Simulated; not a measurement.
# Sr4Bi4Zn2, a composed functional: a self-consistent calculation at fixed positions

Program: an electronic-structure code (development build), plane waves with its own PAW datasets. The cell is a known structure type with other elements put in, at an estimated volume. It was generated, and needn't be a real material.

## Input

Lengths are in Å, energies in eV and positions fractional. Keys for the starting density, mixing and convergence are left out.

```yaml
crystal:
  lattice:
    - [0.0, 0.0, 6.868168]
    - [6.939379, -3.526609, 3.434084]
    - [6.939379, 3.526609, -3.434084]
  atoms:
    - { symbol: Sr, position: [0.29327, 0.07086, 0.6574] }
    - { symbol: Sr, position: [0.70673, 0.92914, 0.3426] }
    - { symbol: Sr, position: [0.20673, 0.6574, 0.07086] }
    - { symbol: Sr, position: [0.79327, 0.3426, 0.92914] }
    - { symbol: Bi, position: [0.28871, 0.82502, 0.40244] }
    - { symbol: Bi, position: [0.71129, 0.17498, 0.59756] }
    - { symbol: Bi, position: [0.21129, 0.40244, 0.82502] }
    - { symbol: Bi, position: [0.78871, 0.59756, 0.17498] }
    - { symbol: Zn, position: [0.25, 0.5, 0.5] }
    - { symbol: Zn, position: [0.75, 0.5, 0.5] }
kpoints:
  mp_grid: { grid: [2, 2, 2], shift: [0, 0, 0] }
magnetization:
  spin_polarized: false
scf:
  occupations: { method: fermi_dirac }
hamiltonian:
  pseudopotentials: { kind: paw }
  xc:
    exchange: pbe
    correlation: pbe
    exx: { coeff: 0.459, omega: 0.213 }
basis:
  ecutwfc: 420
```

## Result

The hybrid ran on the mesh above. Its free energy and density were then corrected to a 4×3×3 mesh, by adding the change that a PBE run showed between the two meshes.

- Free energy: -70456.8877 eV per cell, -7045.6888 eV per atom (its zero depends on the PAW datasets)
- Valence electrons: 124
- k-points at the start of the run: 5
- Spin: not polarised

Electrons near each atom are the smooth valence density's integral over a sphere (radii in Å: Sr 1.40, Bi 1.40, Zn 1.40). The spheres may overlap, only waves up to 11 Å⁻¹ are summed, and the values aren't ionic charges.

| Atom | Electrons |
|---|---|
| Sr 1 | 7.96 |
| Sr 2 | 7.96 |
| Sr 3 | 7.96 |
| Sr 4 | 7.96 |
| Bi 5 | 13.05 |
| Bi 6 | 13.05 |
| Bi 7 | 13.05 |
| Bi 8 | 13.05 |
| Zn 9 | 11.21 |
| Zn 10 | 11.21 |

Long-wave Fourier components of the smooth valence density, as its integral over the cell times exp(-iG·r), in electrons:

| h k l | d, Å | Re | Im |
|---|---|---|---|
| 0 1 1 | 6.939 | 25.2 | 0.00 |
| 0 0 1 | 6.288 | -25.5 | 0.00 |
| 0 1 0 | 6.288 | -25.5 | 0.00 |
| 1 0 -2 | 4.014 | -16.7 | 0.00 |
| 1 1 1 | 4.014 | -16.7 | 0.00 |
| 1 2 0 | 4.014 | 16.7 | 0.00 |
| 1 -1 -1 | 4.014 | 16.7 | 0.00 |
| 0 1 2 | 3.868 | -18.8 | 0.00 |
| 0 2 1 | 3.868 | -18.8 | 0.00 |
| 0 1 -1 | 3.527 | -33.3 | 0.00 |
| 0 2 2 | 3.470 | -37.7 | 0.00 |
| 2 1 -1 | 3.434 | 39.7 | 0.00 |
| 0 0 2 | 3.144 | 15.3 | 0.00 |
| 0 2 0 | 3.144 | 15.3 | 0.00 |

This state isn't known to be the ground state.
